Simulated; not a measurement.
# F3Cd3Ru3, LDA: a self-consistent calculation at fixed positions

Program: an electronic-structure code (development build), plane waves with its own PAW datasets. The cell is a known structure type with other elements put in, at an estimated volume. It was generated, and needn't be a real material.

## Input

Lengths are in Å, energies in eV and positions fractional. Keys for the starting density, mixing and convergence are left out.

```yaml
crystal:
  lattice:
    - [6.70472, 0.0, 0.0]
    - [-3.35236, 5.806458, 0.0]
    - [0.0, 0.0, 3.511262]
  atoms:
    - { symbol: F, position: [0.0, 0.0, 0.0] }
    - { symbol: Cd, position: [0.7487, 0.0, 0.5] }
    - { symbol: Cd, position: [0.2513, 0.2513, 0.5] }
    - { symbol: Cd, position: [0.0, 0.7487, 0.5] }
    - { symbol: F, position: [0.3333, 0.6667, 0.5] }
    - { symbol: F, position: [0.6667, 0.3333, 0.5] }
    - { symbol: Ru, position: [0.40834, 0.0, 0.0] }
    - { symbol: Ru, position: [0.59166, 0.59166, 0.0] }
    - { symbol: Ru, position: [0.0, 0.40834, 0.0] }
kpoints:
  mp_grid: { grid: [3, 3, 5], shift: [0.0, 0.0, 0.0] }
magnetization:
  spin_polarized: false
scf:
  occupations: { method: fermi_dirac, width: 0.0742 }
  lower_state_search: "off"
hamiltonian:
  pseudopotentials: { kind: paw }
  xc: lda
basis:
  ecutwfc: 420
```

## Result

- Free energy: -43997.6396 eV per cell, -4888.6266 eV per atom (its zero depends on the PAW datasets)
- Energy extrapolated to zero smearing: -43997.4724 eV per cell
- Valence electrons: 129
- k-points at the start of the run: 12
- Spin: not polarised

Electrons near each atom are the smooth valence density's integral over a sphere (radii in Å: F 0.96, Cd 1.40, Ru 1.40). The spheres may overlap, only waves up to 11 Å⁻¹ are summed, and the values aren't ionic charges.

| Atom | Electrons |
|---|---|
| F 1 | 6.66 |
| Cd 2 | 18.81 |
| Cd 3 | 18.81 |
| Cd 4 | 18.81 |
| F 5 | 6.57 |
| F 6 | 6.57 |
| Ru 7 | 14.65 |
| Ru 8 | 14.65 |
| Ru 9 | 14.65 |

Long-wave Fourier components of the smooth valence density, as its integral over the cell times exp(-iG·r), in electrons:

| h k l | d, Å | Re | Im |
|---|---|---|---|
| 0 1 0 | 5.806 | 8.04 | 0.00 |
| 1 0 0 | 5.806 | 8.04 | 0.00 |
| 1 -1 0 | 5.806 | 8.03 | 0.00 |
| 0 0 1 | 3.511 | -17.4 | 0.00 |
| 1 1 0 | 3.352 | -11.1 | 7.93 |
| 2 -1 0 | 3.352 | -11.1 | -7.93 |
| 1 -2 0 | 3.352 | -11.1 | 7.93 |
| 1 0 1 | 3.005 | -8.93 | 0.00 |
| 1 0 -1 | 3.005 | -8.93 | 0.00 |
| 0 1 1 | 3.005 | -8.93 | 0.00 |
| 0 1 -1 | 3.005 | -8.93 | 0.00 |
| 1 -1 1 | 3.005 | -8.92 | 0.00 |
| 1 -1 -1 | 3.005 | -8.92 | 0.00 |
| 0 2 0 | 2.903 | 3.74 | 0.00 |

This state isn't known to be the ground state.
